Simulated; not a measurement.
# AuSeCs2Cl6, ωPBEh: a self-consistent calculation at fixed positions

Program: an electronic-structure code (development build), plane waves with its own PAW datasets. The cell is a known structure type with other elements put in, at an estimated volume. It was generated, and needn't be a real material.

## Input

Lengths are in Å, energies in eV and positions fractional. Keys for the starting density, mixing and convergence are left out.

```yaml
crystal:
  lattice:
    - [0.0, 7.549077, 0.0]
    - [7.549077, 0.0, 0.0]
    - [3.774538, 3.774538, -5.63112]
  atoms:
    - { symbol: Au, position: [0.0, 0.0, 0.0] }
    - { symbol: Se, position: [0.5, 0.5, 0.0] }
    - { symbol: Cs, position: [0.75, 0.25, 0.5] }
    - { symbol: Cs, position: [0.25, 0.75, 0.5] }
    - { symbol: Cl, position: [0.285, 0.285, 0.43] }
    - { symbol: Cl, position: [0.715, 0.715, 0.57] }
    - { symbol: Cl, position: [0.22, 0.22, 0.0] }
    - { symbol: Cl, position: [0.22, 0.78, 0.0] }
    - { symbol: Cl, position: [0.78, 0.78, 0.0] }
    - { symbol: Cl, position: [0.78, 0.22, 0.0] }
kpoints:
  mp_grid: { grid: [2, 2, 2], shift: [0, 0, 0] }
magnetization:
  spin_polarized: false
scf:
  occupations: { method: cold, width: 0.0701 }
hamiltonian:
  pseudopotentials: { kind: paw }
  xc: wpbeh
basis:
  ecutwfc: 420
```

## Result

The hybrid ran on the mesh above. Its free energy and density were then corrected to a 3×3×3 mesh, by adding the change that a PBE run showed between the two meshes.

- Free energy: -36448.7177 eV per cell, -3644.8718 eV per atom (its zero depends on the PAW datasets)
- Valence electrons: 95
- k-points at the start of the run: 4
- Spin: not polarised

Electrons near each atom are the smooth valence density's integral over a sphere (radii in Å: Au 1.40, Se 1.40, Cs 1.40, Cl 1.28). The spheres may overlap, only waves up to 11 Å⁻¹ are summed, and the values aren't ionic charges.

| Atom | Electrons |
|---|---|
| Au 1 | 17.92 |
| Se 2 | 14.62 |
| Cs 3 | 6.67 |
| Cs 4 | 6.67 |
| Cl 5 | 6.19 |
| Cl 6 | 6.19 |
| Cl 7 | 6.21 |
| Cl 8 | 6.21 |
| Cl 9 | 6.21 |
| Cl 10 | 6.21 |

Long-wave Fourier components of the smooth valence density, as its integral over the cell times exp(-iG·r), in electrons:

| h k l | d, Å | Re | Im |
|---|---|---|---|
| 0 1 0 | 6.271 | 4.27 | 0.00 |
| 1 0 0 | 6.271 | 4.27 | 0.00 |
| 0 1 1 | 6.271 | 4.27 | 0.00 |
| 1 0 1 | 6.271 | 4.27 | 0.00 |
| 0 0 1 | 5.631 | 30.4 | 0.00 |
| 1 -1 0 | 5.338 | 29.8 | 0.00 |
| 1 1 1 | 5.338 | 29.8 | 0.00 |
| 1 -1 -1 | 3.874 | 27.3 | 0.00 |
| 1 1 0 | 3.874 | 27.3 | 0.00 |
| 1 1 2 | 3.874 | 27.3 | 0.00 |
| 1 -1 1 | 3.874 | 27.3 | 0.00 |
| 0 2 1 | 3.775 | 26.7 | 0.00 |
| 2 0 1 | 3.775 | 26.7 | 0.00 |
| 0 1 -1 | 3.361 | 9.19 | 0.00 |

This state isn't known to be the ground state.
